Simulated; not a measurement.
# Gd2Ge2Ti2, revPBE: a self-consistent calculation at fixed positions

Program: an electronic-structure code (development build), plane waves with its own PAW datasets. The cell matches entry 1521580 of the Crystallography Open Database, at 0.990 times its volume per atom.

## Input

Lengths are in Å, energies in eV and positions fractional. Keys for the starting density, mixing and convergence are left out.

```yaml
crystal:
  lattice:
    - [0.0, 4.046053, 0.0]
    - [4.046053, 0.0, 0.0]
    - [2.023026, 2.023026, -7.679528]
  atoms:
    - { symbol: Gd, position: [0.331, 0.331, 0.338], spin: 7, spin_axis: [0.20177, 0.61045, -0.76593] }
    - { symbol: Gd, position: [0.669, 0.669, 0.662], spin: 7, spin_axis: [-0.24647, 0.25274, 0.93561] }
    - { symbol: Ge, position: [0.14, 0.14, 0.72] }
    - { symbol: Ge, position: [0.86, 0.86, 0.28] }
    - { symbol: Ti, position: [0.5, 0.0, 0.0], spin: 1, spin_axis: [0.20177, 0.61045, -0.76593] }
    - { symbol: Ti, position: [0.0, 0.5, 0.0], spin: 1, spin_axis: [-0.24647, 0.25274, 0.93561] }
kpoints:
  mp_grid: { grid: [5, 5, 3], shift: [0.5, 0.5, 0.0] }
magnetization:
  noncollinear: true
  spin_orbit: false
scf:
  occupations: { method: fermi_dirac, width: 0.0312 }
hamiltonian:
  pseudopotentials: { kind: paw }
  xc: revpbe
basis:
  ecutwfc: 420
```

## Result

- Free energy: -32287.1004 eV per cell, -5381.1834 eV per atom (its zero depends on the PAW datasets)
- Energy extrapolated to zero smearing: -32287.0944 eV per cell
- Valence electrons: 88
- k-points at the start of the run: 24
- Spin: spinor wavefunctions
- Total spin moment of the cell: about (-0.9, 17.5, 3.4) μB

Electrons near each atom are the smooth valence density's integral over a sphere (radii in Å: Gd 1.40, Ge 1.40, Ti 1.40). The spheres may overlap, only waves up to 11 Å⁻¹ are summed, and the values aren't ionic charges. The spin moments are the program's own, under a smooth weight round each atom that overlaps its neighbours', so an atom can show some of a neighbour's spin and they needn't add up to the total.

| Atom | Electrons | Spin moment (x, y, z), μB |
|---|---|---|
| Gd 1 | 15.78 | -0.35, 6.70, 1.31 |
| Gd 2 | 15.78 | -0.35, 6.70, 1.32 |
| Ge 3 | 13.19 | 0.00, -0.02, 0.00 |
| Ge 4 | 13.19 | 0.00, -0.02, 0.00 |
| Ti 5 | 10.77 | -0.05, 0.96, 0.19 |
| Ti 6 | 10.77 | -0.05, 0.96, 0.19 |

Long-wave Fourier components of the smooth valence density, as its integral over the cell times exp(-iG·r), in electrons:

| h k l | d, Å | Re | Im |
|---|---|---|---|
| 0 0 1 | 7.679 | -0.06 | 0.00 |
| 0 1 0 | 3.913 | 1.77 | 0.00 |
| 0 1 1 | 3.913 | 1.77 | 0.00 |
| 1 0 0 | 3.913 | 1.77 | 0.00 |
| 1 0 1 | 3.913 | 1.77 | 0.00 |
| 0 0 2 | 3.840 | -14.5 | 0.00 |
| 0 1 2 | 3.174 | 4.12 | 0.00 |
| 0 1 -1 | 3.174 | 4.12 | 0.00 |
| 1 0 2 | 3.174 | 4.12 | 0.00 |
| 1 0 -1 | 3.174 | 4.12 | 0.00 |
| 1 1 1 | 2.861 | 24.8 | 0.00 |
| 1 -1 0 | 2.861 | 24.9 | 0.00 |
| 1 -1 1 | 2.681 | -26.4 | 0.00 |
| 1 -1 -1 | 2.681 | -26.4 | 0.00 |

This state isn't known to be the ground state.
